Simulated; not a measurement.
# CrEu, r2SCAN: a self-consistent calculation at fixed positions

Program: an electronic-structure code (development build), plane waves with its own PAW datasets. The cell is a known structure type with other elements put in, at an estimated volume. It was generated, and needn't be a real material.

## Input

Lengths are in Å, energies in eV and positions fractional. Keys for the starting density, mixing and convergence are left out.

```yaml
crystal:
  lattice:
    - [3.68164451, 0.0, 0.0]
    - [0.0, 3.68164451, 0.0]
    - [0.0, 0.0, 3.68164451]
  atoms:
    - { symbol: Cr, position: [0.5, 0.5, 0.5] }
    - { symbol: Eu, position: [0.0, 0.0, 0.0] }
kpoints:
  mp_grid: { grid: [5, 5, 5], shift: [0.5, 0.5, 0.5] }
magnetization:
  spin_polarized: false
scf:
  occupations: { method: methfessel_paxton, width: 0.2469 }
  lower_state_search: "off"
hamiltonian:
  pseudopotentials: { kind: paw }
  xc: r2scan
basis:
  ecutwfc: 500
```

## Result

- Free energy: -12152.1486 eV per cell, -6076.0743 eV per atom (its zero depends on the PAW datasets)
- Energy extrapolated to zero smearing: -12152.1412 eV per cell
- Valence electrons: 31
- k-points at the start of the run: 10
- Spin: not polarised

Electrons near each atom are the smooth valence density's integral over a sphere (radii in Å: Cr 1.40, Eu 1.40). The spheres may overlap, only waves up to 11 Å⁻¹ are summed, and the values aren't ionic charges.

| Atom | Electrons |
|---|---|
| Cr 1 | 12.92 |
| Eu 2 | 14.75 |

Long-wave Fourier components of the smooth valence density, as its integral over the cell times exp(-iG·r), in electrons:

| h k l | d, Å | Re | Im |
|---|---|---|---|
| 0 0 1 | 3.682 | 0.72 | 0.00 |
| 0 1 0 | 3.682 | 0.72 | 0.00 |
| 1 0 0 | 3.682 | 0.72 | 0.00 |
| 0 1 1 | 2.603 | 16.7 | 0.00 |
| 0 1 -1 | 2.603 | 16.7 | 0.00 |
| 1 0 1 | 2.603 | 16.7 | 0.00 |
| 1 0 -1 | 2.603 | 16.7 | 0.00 |
| 1 1 0 | 2.603 | 16.7 | 0.00 |
| 1 -1 0 | 2.603 | 16.7 | 0.00 |
| 1 1 1 | 2.126 | -0.48 | 0.00 |
| 1 1 -1 | 2.126 | -0.48 | 0.00 |
| 1 -1 1 | 2.126 | -0.48 | 0.00 |
| 1 -1 -1 | 2.126 | -0.48 | 0.00 |
| 0 0 2 | 1.841 | 11.2 | 0.00 |

A later search on this cell and these settings reached a state 227 meV per atom lower, so the state above isn't the ground state.
